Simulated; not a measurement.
# IrK2Cl6H4, PBE: a self-consistent calculation at fixed positions

Program: an electronic-structure code (development build), plane waves with its own PAW datasets. The cell is a known structure type with other elements put in, at an estimated volume. It was generated, and needn't be a real material.

## Input

Lengths are in Å, energies in eV and positions fractional. Keys for the starting density, mixing and convergence are left out.

```yaml
crystal:
  lattice:
    - [0.0, 6.68005, 0.0]
    - [6.68005, 0.0, 0.0]
    - [3.340025, 3.340025, -5.631089]
  atoms:
    - { symbol: Ir, position: [0.5, 0.5, 0.0] }
    - { symbol: K, position: [0.25, 0.75, 0.5] }
    - { symbol: K, position: [0.75, 0.25, 0.5] }
    - { symbol: Cl, position: [0.3147, 0.3147, 0.3706] }
    - { symbol: Cl, position: [0.6853, 0.6853, 0.6294] }
    - { symbol: Cl, position: [0.752, 0.752, 0.0] }
    - { symbol: Cl, position: [0.752, 0.248, 0.0] }
    - { symbol: Cl, position: [0.248, 0.248, 0.0] }
    - { symbol: Cl, position: [0.248, 0.752, 0.0] }
    - { symbol: H, position: [0.874797, 0.874797, 0.0] }
    - { symbol: H, position: [0.874797, 0.125203, 0.0] }
    - { symbol: H, position: [0.125203, 0.125203, 0.0] }
    - { symbol: H, position: [0.125203, 0.874797, 0.0] }
kpoints:
  mp_grid: { grid: [3, 3, 3], shift: [0.0, 0.0, 0.0] }
magnetization:
  spin_polarized: false
scf:
  occupations: { method: fermi_dirac }
  lower_state_search: "off"
hamiltonian:
  pseudopotentials: { kind: paw }
  xc: pbe
basis:
  ecutwfc: 420
```

## Result

- Free energy: -21552.0166 eV per cell, -1657.8474 eV per atom (its zero depends on the PAW datasets)
- Energy extrapolated to zero smearing: -21551.9934 eV per cell
- Valence electrons: 81
- k-points at the start of the run: 6
- Spin: not polarised

Electrons near each atom are the smooth valence density's integral over a sphere (radii in Å: Ir 1.40, K 1.40, Cl 1.28, H 0.66). The spheres may overlap, only waves up to 11 Å⁻¹ are summed, and the values aren't ionic charges.

| Atom | Electrons |
|---|---|
| Ir 1 | 16.84 |
| K 2 | 7.78 |
| K 3 | 7.78 |
| Cl 4 | 6.55 |
| Cl 5 | 6.55 |
| Cl 6 | 6.65 |
| Cl 7 | 6.65 |
| Cl 8 | 6.65 |
| Cl 9 | 6.65 |
| H 10 | 0.99 |
| H 11 | 0.99 |
| H 12 | 0.99 |
| H 13 | 0.99 |

Long-wave Fourier components of the smooth valence density, as its integral over the cell times exp(-iG·r), in electrons:

| h k l | d, Å | Re | Im |
|---|---|---|---|
| 0 1 0 | 5.745 | -16.5 | 0.00 |
| 0 1 1 | 5.745 | -16.5 | 0.00 |
| 1 0 0 | 5.745 | -16.5 | 0.00 |
| 1 0 1 | 5.745 | -16.5 | 0.00 |
| 0 0 1 | 5.631 | 18.2 | 0.00 |
| 1 1 1 | 4.723 | 12.4 | 0.00 |
| 1 -1 0 | 4.723 | 12.4 | 0.00 |
| 1 1 0 | 3.619 | 18.5 | 0.00 |
| 1 1 2 | 3.619 | 18.5 | 0.00 |
| 1 -1 1 | 3.619 | 18.5 | 0.00 |
| 1 -1 -1 | 3.619 | 18.5 | 0.00 |
| 0 2 1 | 3.340 | 14.0 | 0.00 |
| 2 0 1 | 3.340 | 14.0 | 0.00 |
| 0 1 2 | 3.273 | -1.27 | 0.00 |

This state isn't known to be the ground state.
